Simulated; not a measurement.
# PrAu3, a composed functional: a self-consistent calculation at fixed positions

Program: an electronic-structure code (development build), plane waves with its own PAW datasets. The cell is a known structure type with other elements put in, at an estimated volume. It was generated, and needn't be a real material.

## Input

Lengths are in Å, energies in eV and positions fractional. Keys for the starting density, mixing and convergence are left out.

```yaml
crystal:
  lattice:
    - [4.22285082, 0.0, 0.0]
    - [0.0, 4.22285082, 0.0]
    - [0.0, 0.0, 4.22285082]
  atoms:
    - { symbol: Pr, position: [0.0, 0.0, 0.0], spin: 2.0 }
    - { symbol: Au, position: [0.0, 0.5, 0.5] }
    - { symbol: Au, position: [0.5, 0.0, 0.5] }
    - { symbol: Au, position: [0.5, 0.5, 0.0] }
kpoints:
  mp_grid: { grid: [4, 4, 4], shift: [0, 0, 0] }
magnetization:
  spin_polarized: true
scf:
  occupations: { method: gaussian, width: 0.0185 }
hamiltonian:
  pseudopotentials: { kind: paw }
  xc: { exchange: pbe, correlation: pbe, exx: { coeff: 0.26 } }
basis:
  ecutwfc: 420
```

## Result

- Free energy: -46385.9296 eV per cell, -11596.4824 eV per atom (its zero depends on the PAW datasets)
- Energy extrapolated to zero smearing: -46385.9296 eV per cell
- Valence electrons: 70
- k-points at the start of the run: 10
- Spin: collinear
- Total spin moment of the cell: about 1.8 μB

Electrons near each atom are the smooth valence density's integral over a sphere (radii in Å: Pr 1.40, Au 1.40). The spheres may overlap, only waves up to 11 Å⁻¹ are summed, and the values aren't ionic charges. The spin moments are the program's own, from other spheres that don't overlap.

| Atom | Electrons | Spin moment, μB |
|---|---|---|
| Pr 1 | 10.49 | 1.95 |
| Au 2 | 18.00 | -0.06 |
| Au 3 | 18.00 | -0.06 |
| Au 4 | 18.00 | -0.06 |

Long-wave Fourier components of the smooth valence density, as its integral over the cell times exp(-iG·r), in electrons:

| h k l | d, Å | Re | Im |
|---|---|---|---|
| 0 0 1 | 4.223 | -6.68 | 0.00 |
| 0 1 0 | 4.223 | -6.68 | 0.00 |
| 1 0 0 | 4.223 | -6.68 | 0.00 |
| 0 1 1 | 2.986 | -6.16 | 0.00 |
| 0 1 -1 | 2.986 | -6.16 | 0.00 |
| 1 0 1 | 2.986 | -6.15 | 0.00 |
| 1 0 -1 | 2.986 | -6.13 | 0.00 |
| 1 1 0 | 2.986 | -6.16 | 0.00 |
| 1 -1 0 | 2.986 | -6.16 | 0.00 |
| 1 1 1 | 2.438 | 32.1 | 0.00 |
| 1 1 -1 | 2.438 | 32.1 | 0.00 |
| 1 -1 1 | 2.438 | 32.1 | 0.00 |
| 1 -1 -1 | 2.438 | 32.1 | 0.00 |
| 0 0 2 | 2.111 | 25.9 | 0.00 |

This state isn't known to be the ground state. An open f shell has many self-consistent states, and a run often ends in a higher one.
